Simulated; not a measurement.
# Cu2Sc2O4, r2SCAN +U: a self-consistent calculation at fixed positions

Program: an electronic-structure code (development build), plane waves with its own PAW datasets. The cell matches entry 4000161 of the Crystallography Open Database, at 0.982 times its volume per atom.

## Input

Lengths are in Å, energies in eV and positions fractional. Keys for the starting density, mixing and convergence are left out.

```yaml
crystal:
  lattice:
    - [3.19828635, 0.0, 0.0]
    - [-1.59914318, 2.76979372, 0.0]
    - [0.0, 0.0, 11.33759856]
  atoms:
    - { symbol: Cu, position: [0.3333, 0.6667, 0.25] }
    - { symbol: Cu, position: [0.6666, 0.3333, 0.75] }
    - { symbol: Sc, position: [0.0, 0.0, 0.0] }
    - { symbol: Sc, position: [0.0, 0.0, 0.5] }
    - { symbol: O, position: [0.3333, 0.6667, 0.0895] }
    - { symbol: O, position: [0.6666, 0.3333, 0.5895] }
    - { symbol: O, position: [0.3333, 0.6667, 0.4105] }
    - { symbol: O, position: [0.6667, 0.3334, 0.9105] }
kpoints:
  mp_grid: { grid: [6, 6, 2], shift: [0.0, 0.0, 0.5] }
magnetization:
  spin_polarized: false
scf:
  occupations: { method: fermi_dirac, width: 0.0123 }
hamiltonian:
  pseudopotentials: { kind: paw }
  xc: r2scan
  hubbard:
    projectors: all-electron-ortho-atomic
    sites: [{ species: Cu, l: d, u_eff: 1.06 }]
basis:
  ecutwfc: 500
```

## Result

- Free energy: -19828.0428 eV per cell, -2478.5054 eV per atom (its zero depends on the PAW datasets)
- Energy extrapolated to zero smearing: -19828.0428 eV per cell
- Valence electrons: 84
- k-points at the start of the run: 36
- Spin: not polarised

Electrons near each atom are the smooth valence density's integral over a sphere (radii in Å: Cu 1.40, Sc 1.40, O 0.95). The spheres may overlap, only waves up to 11 Å⁻¹ are summed, and the values aren't ionic charges.

| Atom | Electrons |
|---|---|
| Cu 1 | 19.08 |
| Cu 2 | 19.08 |
| Sc 3 | 10.00 |
| Sc 4 | 10.00 |
| O 5 | 5.83 |
| O 6 | 5.83 |
| O 7 | 5.83 |
| O 8 | 5.83 |

Eigenvalues of the Hubbard occupation matrices (for one spin):

- Cu 1 3d: 0.85 0.99 0.99 1.00 1.00
- Cu 2 3d: 0.85 0.99 0.99 1.00 1.00

Long-wave Fourier components of the smooth valence density, as its integral over the cell times exp(-iG·r), in electrons:

| h k l | d, Å | Re | Im |
|---|---|---|---|
| 0 0 2 | 5.669 | -7.15 | 0.00 |
| 0 0 4 | 2.834 | 29.6 | 0.00 |
| 1 -1 0 | 2.770 | -10.9 | -0.01 |
| 1 0 0 | 2.770 | -10.9 | -0.01 |
| 0 1 0 | 2.770 | -10.9 | 0.00 |
| 1 -1 1 | 2.691 | 31.6 | 0.01 |
| 1 -1 -1 | 2.691 | -31.6 | -0.01 |
| 1 0 1 | 2.691 | -31.6 | -0.01 |
| 1 0 -1 | 2.691 | 31.6 | 0.01 |
| 0 1 1 | 2.691 | 31.6 | 0.00 |
| 0 1 -1 | 2.691 | -31.6 | 0.00 |
| 1 -1 2 | 2.489 | 20.4 | 0.00 |
| 1 -1 -2 | 2.489 | 20.4 | 0.00 |
| 1 0 2 | 2.489 | 20.4 | 0.01 |

This state isn't known to be the ground state.
